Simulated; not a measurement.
# Cd2P8, a composed functional: a self-consistent calculation at fixed positions

Program: an electronic-structure code (development build), plane waves with its own PAW datasets. The cell is strained, with displaced atoms. It was generated, and needn't be a real material.

## Input

Lengths are in Å, energies in eV and positions fractional. Keys for the starting density, mixing and convergence are left out.

```yaml
crystal:
  lattice:
    - [5.245038, -0.0002, 8.0e-06]
    - [-0.000197, 5.165626, -0.000103]
    - [1.254351, -0.000198, 7.520494]
  atoms:
    - { symbol: Cd, position: [0.992337, 0.994263, 0.002852] }
    - { symbol: Cd, position: [0.982199, 0.491569, 0.508136] }
    - { symbol: P, position: [0.275701, 0.305617, 0.762675] }
    - { symbol: P, position: [0.737304, 0.796593, 0.752304] }
    - { symbol: P, position: [0.761137, 0.685749, 0.267529] }
    - { symbol: P, position: [0.260322, 0.193898, 0.232378] }
    - { symbol: P, position: [0.4021, 0.870615, 0.395478] }
    - { symbol: P, position: [0.607078, 0.404559, 0.090626] }
    - { symbol: P, position: [0.606667, 0.092151, 0.599197] }
    - { symbol: P, position: [0.412131, 0.610195, 0.904846] }
kpoints:
  mp_grid: { grid: [4, 4, 3], shift: [0.0, 0.0, 0.5] }
magnetization:
  spin_polarized: false
scf:
  occupations: { method: fermi_dirac, width: 0.033 }
  lower_state_search: "off"
hamiltonian:
  pseudopotentials: { kind: paw }
  xc:
    exchange: { pbe: { weight: 1.0, kappa: 1.187, mu: 0.1408 } }
    correlation: pbesol
basis:
  ecutwfc: 420
```

## Result

- Free energy: -22358.1301 eV per cell, -2235.8130 eV per atom (its zero depends on the PAW datasets)
- Energy extrapolated to zero smearing: -22358.1301 eV per cell
- Valence electrons: 80
- k-points at the start of the run: 26
- Spin: not polarised

Electrons near each atom are the smooth valence density's integral over a sphere (radii in Å: Cd 1.40, P 1.39). The spheres may overlap, only waves up to 11 Å⁻¹ are summed, and the values aren't ionic charges.

| Atom | Electrons |
|---|---|
| Cd 1 | 18.73 |
| Cd 2 | 18.74 |
| P 3 | 4.73 |
| P 4 | 4.89 |
| P 5 | 4.72 |
| P 6 | 4.58 |
| P 7 | 4.64 |
| P 8 | 4.81 |
| P 9 | 4.78 |
| P 10 | 5.03 |

Long-wave Fourier components of the smooth valence density, as its integral over the cell times exp(-iG·r), in electrons:

| h k l | d, Å | Re | Im |
|---|---|---|---|
| 0 0 1 | 7.521 | 0.70 | 0.65 |
| 1 0 0 | 5.174 | 22.2 | 3.25 |
| 0 1 0 | 5.166 | -0.59 | 0.56 |
| 1 0 1 | 4.633 | -0.63 | -2.13 |
| 0 1 -1 | 4.258 | 24.7 | 1.31 |
| 0 1 1 | 4.258 | 25.2 | -0.50 |
| 1 0 -1 | 3.968 | 0.14 | -1.45 |
| 0 0 2 | 3.760 | 23.8 | -1.50 |
| 1 -1 0 | 3.656 | 5.91 | -0.77 |
| 1 1 0 | 3.655 | -5.39 | -1.59 |
| 1 -1 1 | 3.449 | 28.7 | -0.14 |
| 1 1 1 | 3.449 | 28.0 | 2.25 |
| 1 0 2 | 3.312 | 30.8 | 0.22 |
| 1 -1 -1 | 3.147 | 36.5 | 1.17 |

This state isn't known to be the ground state.
